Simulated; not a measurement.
# H3LiTm, a composed functional: a self-consistent calculation at fixed positions

Program: an electronic-structure code (development build), plane waves with its own PAW datasets. The cell is a known structure type with other elements put in, at an estimated volume. It was generated, and needn't be a real material.

## Input

Lengths are in Å, energies in eV and positions fractional. Keys for the starting density, mixing and convergence are left out.

```yaml
crystal:
  lattice:
    - [3.581271, 0.0, 0.0]
    - [0.0, 3.581271, 0.0]
    - [0.0, 0.0, 3.581271]
  atoms:
    - { symbol: H, position: [0.5, 0.0, 0.0] }
    - { symbol: H, position: [0.0, 0.5, 0.0] }
    - { symbol: H, position: [0.0, 0.0, 0.5] }
    - { symbol: Li, position: [0.0, 0.0, 0.0] }
    - { symbol: Tm, position: [0.5, 0.5, 0.5], spin: 2.0 }
kpoints:
  mp_grid: { grid: [5, 5, 5], shift: [0, 0, 0] }
magnetization:
  spin_polarized: true
scf:
  occupations: { method: fermi_dirac, width: 0.1453 }
hamiltonian:
  pseudopotentials: { kind: paw }
  xc: { preset: r2scan0, exx: 0.298 }
basis:
  ecutwfc: 500
```

## Result

- Free energy: -13172.3824 eV per cell, -2634.4765 eV per atom (its zero depends on the PAW datasets)
- Energy extrapolated to zero smearing: -13172.3823 eV per cell
- Valence electrons: 29
- k-points at the start of the run: 10
- Spin: collinear
- Total spin moment of the cell: about 1.0 μB

Electrons near each atom are the smooth valence density's integral over a sphere (radii in Å: H 0.66, Li 1.40, Tm 1.40). The spheres may overlap, only waves up to 11 Å⁻¹ are summed, and the values aren't ionic charges. The spin moments are the program's own, from other spheres that don't overlap.

| Atom | Electrons | Spin moment, μB |
|---|---|---|
| H 1 | 0.69 | 0.00 |
| H 2 | 0.69 | 0.00 |
| H 3 | 0.69 | 0.00 |
| Li 4 | 3.51 | 0.00 |
| Tm 5 | 20.90 | 1.02 |

Long-wave Fourier components of the smooth valence density, as its integral over the cell times exp(-iG·r), in electrons:

| h k l | d, Å | Re | Im |
|---|---|---|---|
| 0 0 1 | 3.581 | -14.4 | 0.00 |
| 0 1 0 | 3.581 | -14.4 | 0.00 |
| 1 0 0 | 3.581 | -14.4 | 0.00 |
| 0 1 1 | 2.532 | 15.4 | 0.00 |
| 0 1 -1 | 2.532 | 15.4 | 0.00 |
| 1 0 1 | 2.532 | 15.4 | 0.00 |
| 1 0 -1 | 2.532 | 15.4 | 0.00 |
| 1 1 0 | 2.532 | 15.4 | 0.00 |
| 1 -1 0 | 2.532 | 15.4 | 0.00 |
| 1 1 1 | 2.068 | -12.3 | 0.00 |
| 1 1 -1 | 2.068 | -12.3 | 0.00 |
| 1 -1 1 | 2.068 | -12.3 | 0.00 |
| 1 -1 -1 | 2.068 | -12.3 | 0.00 |
| 0 0 2 | 1.791 | 13.1 | 0.00 |

This state isn't known to be the ground state. A hybrid can settle in a wrong state on a partly filled d or f shell, so these values are doubtful.
